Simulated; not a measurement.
# Ti2Os2, revPBE: a self-consistent calculation at fixed positions

Program: an electronic-structure code (development build), plane waves with its own PAW datasets. The cell is strained, with displaced atoms. It was generated, and needn't be a real material.

## Input

Lengths are in Å, energies in eV and positions fractional. Keys for the starting density, mixing and convergence are left out.

```yaml
crystal:
  lattice:
    - [6.314744, 0.054793, 0.11161]
    - [0.027396, 2.944158, -0.143887]
    - [0.055805, -0.143887, 3.059589]
  atoms:
    - { symbol: Ti, position: [0.246847, 0.489381, 0.492111] }
    - { symbol: Ti, position: [0.771461, 0.52184, 0.486027] }
    - { symbol: Os, position: [0.011326, 0.024332, 0.982015] }
    - { symbol: Os, position: [0.479136, 0.008676, 0.010298] }
kpoints:
  mp_grid: { grid: [3, 6, 6], shift: [0.5, 0.5, 0.0] }
magnetization:
  spin_polarized: false
scf:
  occupations: { method: fermi_dirac }
  lower_state_search: "off"
hamiltonian:
  pseudopotentials: { kind: paw }
  xc: revpbe
basis:
  ecutwfc: 420
```

## Result

- Free energy: -27795.1993 eV per cell, -6948.7998 eV per atom (its zero depends on the PAW datasets)
- Energy extrapolated to zero smearing: -27795.1825 eV per cell
- Valence electrons: 56
- k-points at the start of the run: 54
- Spin: not polarised

Electrons near each atom are the smooth valence density's integral over a sphere (radii in Å: Ti 1.40, Os 1.40). The spheres may overlap, only waves up to 11 Å⁻¹ are summed, and the values aren't ionic charges.

| Atom | Electrons |
|---|---|
| Ti 1 | 11.75 |
| Ti 2 | 11.33 |
| Os 3 | 15.21 |
| Os 4 | 15.03 |

Long-wave Fourier components of the smooth valence density, as its integral over the cell times exp(-iG·r), in electrons:

| h k l | d, Å | Re | Im |
|---|---|---|---|
| 1 0 0 | 6.311 | 1.69 | -2.93 |
| 2 0 0 | 3.155 | 3.77 | 2.90 |
| 0 0 1 | 3.047 | 3.66 | -0.59 |
| 0 1 0 | 2.934 | 3.33 | -1.36 |
| 1 0 1 | 2.785 | -0.79 | -0.17 |
| 1 0 -1 | 2.705 | -1.25 | -2.89 |
| 1 1 0 | 2.682 | -2.54 | -2.15 |
| 1 -1 0 | 2.640 | 0.44 | -0.78 |
| 2 0 1 | 2.234 | 23.0 | 0.53 |
| 0 1 -1 | 2.223 | 22.8 | -2.67 |
| 2 1 0 | 2.171 | 21.5 | -2.02 |
| 2 0 -1 | 2.152 | 21.2 | -1.48 |
| 2 -1 0 | 2.127 | 21.3 | 1.01 |
| 1 -1 1 | 2.104 | -0.49 | 0.35 |

This state isn't known to be the ground state.
